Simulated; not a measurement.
# Cs2Se4Ag6, PBE: a self-consistent calculation at fixed positions

Program: an electronic-structure code (development build), plane waves with its own PAW datasets. The cell is disordered. It was generated, and needn't be a real material.

## Input

Lengths are in Å, energies in eV and positions fractional. Keys for the starting density, mixing and convergence are left out.

```yaml
crystal:
  lattice:
    - [7.719087, 0.630319, -0.12103]
    - [0.265452, 6.994594, -0.168108]
    - [0.110518, -0.367368, 6.524986]
  atoms:
    - { symbol: Cs, position: [0.381533, 0.639181, 0.774467] }
    - { symbol: Cs, position: [0.664373, 0.265853, 0.14001] }
    - { symbol: Se, position: [0.609319, 0.816846, 0.26536] }
    - { symbol: Se, position: [0.706583, 0.245012, 0.638202] }
    - { symbol: Ag, position: [0.111322, 0.147445, 0.861488] }
    - { symbol: Ag, position: [0.035451, 0.145334, 0.430827] }
    - { symbol: Ag, position: [0.215857, 0.397111, 0.200573] }
    - { symbol: Ag, position: [0.958955, 0.716359, 0.56671] }
    - { symbol: Ag, position: [0.398444, 0.088196, 0.566138] }
    - { symbol: Ag, position: [0.257379, 0.7979, 0.290301] }
    - { symbol: Se, position: [0.963545, 0.877893, 0.060925] }
    - { symbol: Se, position: [0.955291, 0.521355, 0.933599] }
kpoints:
  mp_grid: { grid: [3, 3, 3], shift: [0.5, 0.5, 0.0] }
magnetization:
  spin_polarized: false
scf:
  occupations: { method: fermi_dirac }
  lower_state_search: "off"
hamiltonian:
  pseudopotentials: { kind: paw }
  xc: pbe
basis:
  ecutwfc: 420
```

## Result

- Free energy: -78761.0228 eV per cell, -6563.4186 eV per atom (its zero depends on the PAW datasets)
- Energy extrapolated to zero smearing: -78760.9317 eV per cell
- Valence electrons: 196
- k-points at the start of the run: 14
- Spin: not polarised

Electrons near each atom are the smooth valence density's integral over a sphere (radii in Å: Cs 1.40, Se 1.40, Ag 1.40). The spheres may overlap, only waves up to 11 Å⁻¹ are summed, and the values aren't ionic charges.

| Atom | Electrons |
|---|---|
| Cs 1 | 6.70 |
| Cs 2 | 6.73 |
| Se 3 | 14.81 |
| Se 4 | 14.85 |
| Ag 5 | 17.94 |
| Ag 6 | 17.91 |
| Ag 7 | 17.92 |
| Ag 8 | 17.77 |
| Ag 9 | 17.91 |
| Ag 10 | 17.98 |
| Se 11 | 14.86 |
| Se 12 | 14.84 |

Long-wave Fourier components of the smooth valence density, as the integral over the cell of the density times exp(-iG·r), in electrons:

| h k l | d, Å | Re | Im |
|---|---|---|---|
| 1 0 0 | 7.690 | 40.6 | -23.4 |
| 0 1 0 | 6.929 | 20.8 | -4.47 |
| 0 0 1 | 6.516 | -13.8 | -14.7 |
| 1 1 0 | 5.484 | -8.56 | -3.63 |
| 1 0 1 | 4.987 | 1.64 | 8.01 |
| 1 0 -1 | 4.956 | 33.8 | -7.33 |
| 0 1 -1 | 4.947 | -46.5 | 7.51 |
| 1 -1 0 | 4.867 | -1.32 | -6.82 |
| 0 1 1 | 4.569 | 2.32 | 2.61 |
| 1 1 -1 | 4.322 | -5.22 | 3.97 |
| 1 1 1 | 4.080 | 1.56 | 2.88 |
| 1 -1 1 | 4.016 | 43.2 | 7.50 |
| 2 0 0 | 3.845 | 16.2 | -10.7 |
| 1 -1 -1 | 3.792 | -16.0 | 20.1 |

This state isn't known to be the ground state.
